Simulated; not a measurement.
# Sn2Mo2, PBE: a self-consistent calculation at fixed positions

Program: an electronic-structure code (development build), plane waves with its own PAW datasets. The cell is a known structure type with other elements put in, at an estimated volume. It was generated, and needn't be a real material.

## Input

Lengths are in Å, energies in eV and positions fractional. Keys for the starting density, mixing and convergence are left out.

```yaml
crystal:
  lattice:
    - [4.05140694, 0.0, 0.0]
    - [0.0, 4.05140694, 0.0]
    - [0.0, 0.0, 5.15323725]
  atoms:
    - { symbol: Sn, position: [0.0, 0.5, 0.2385] }
    - { symbol: Sn, position: [0.5, 0.0, 0.7615] }
    - { symbol: Mo, position: [0.0, 0.0, 0.0], spin: 2, spin_axis: [1.0, 0.0, 0.0] }
    - { symbol: Mo, position: [0.5, 0.5, 0.0], spin: 2, spin_axis: [1.0, 0.0, 0.0] }
kpoints:
  mp_grid: { grid: [5, 5, 4], shift: [0.5, 0.5, 0.0] }
magnetization:
  noncollinear: true
  spin_orbit: false
  spin_spiral: { q: [0.166667, 0.0, 0.0] }
scf:
  occupations: { method: fermi_dirac }
hamiltonian:
  pseudopotentials: { kind: paw }
  xc: pbe
basis:
  ecutwfc: 420
```

## Result

- Free energy: -21950.6082 eV per cell, -5487.6520 eV per atom (its zero depends on the PAW datasets)
- Energy extrapolated to zero smearing: -21950.5596 eV per cell
- Valence electrons: 56
- k-points at the start of the run: 27
- Spin: spinor wavefunctions, with every site's spin moment under 0.01 μB

Electrons near each atom are the smooth valence density's integral over a sphere (radii in Å: Sn 1.40, Mo 1.40). The spheres may overlap, only waves up to 11 Å⁻¹ are summed, and the values aren't ionic charges.

| Atom | Electrons |
|---|---|
| Sn 1 | 13.14 |
| Sn 2 | 13.14 |
| Mo 3 | 13.42 |
| Mo 4 | 13.42 |

Long-wave Fourier components of the smooth valence density, as its integral over the cell times exp(-iG·r), in electrons:

| h k l | d, Å | Re | Im |
|---|---|---|---|
| 0 0 1 | 5.153 | 24.3 | 0.00 |
| 0 1 1 | 3.185 | 0.00 | 17.1 |
| 0 1 -1 | 3.185 | 0.00 | -17.1 |
| 1 0 1 | 3.185 | 0.00 | -17.1 |
| 1 0 -1 | 3.185 | 0.00 | 17.1 |
| 1 1 0 | 2.865 | -0.79 | 0.00 |
| 1 -1 0 | 2.865 | -0.79 | 0.00 |
| 0 0 2 | 2.577 | -1.09 | 0.00 |
| 1 1 1 | 2.504 | 11.4 | 0.00 |
| 1 1 -1 | 2.504 | 11.4 | 0.00 |
| 1 -1 1 | 2.504 | 11.4 | 0.00 |
| 1 -1 -1 | 2.504 | 11.4 | 0.00 |
| 0 1 2 | 2.174 | 0.00 | 1.91 |
| 0 1 -2 | 2.174 | 0.00 | -1.91 |

This state isn't known to be the ground state.
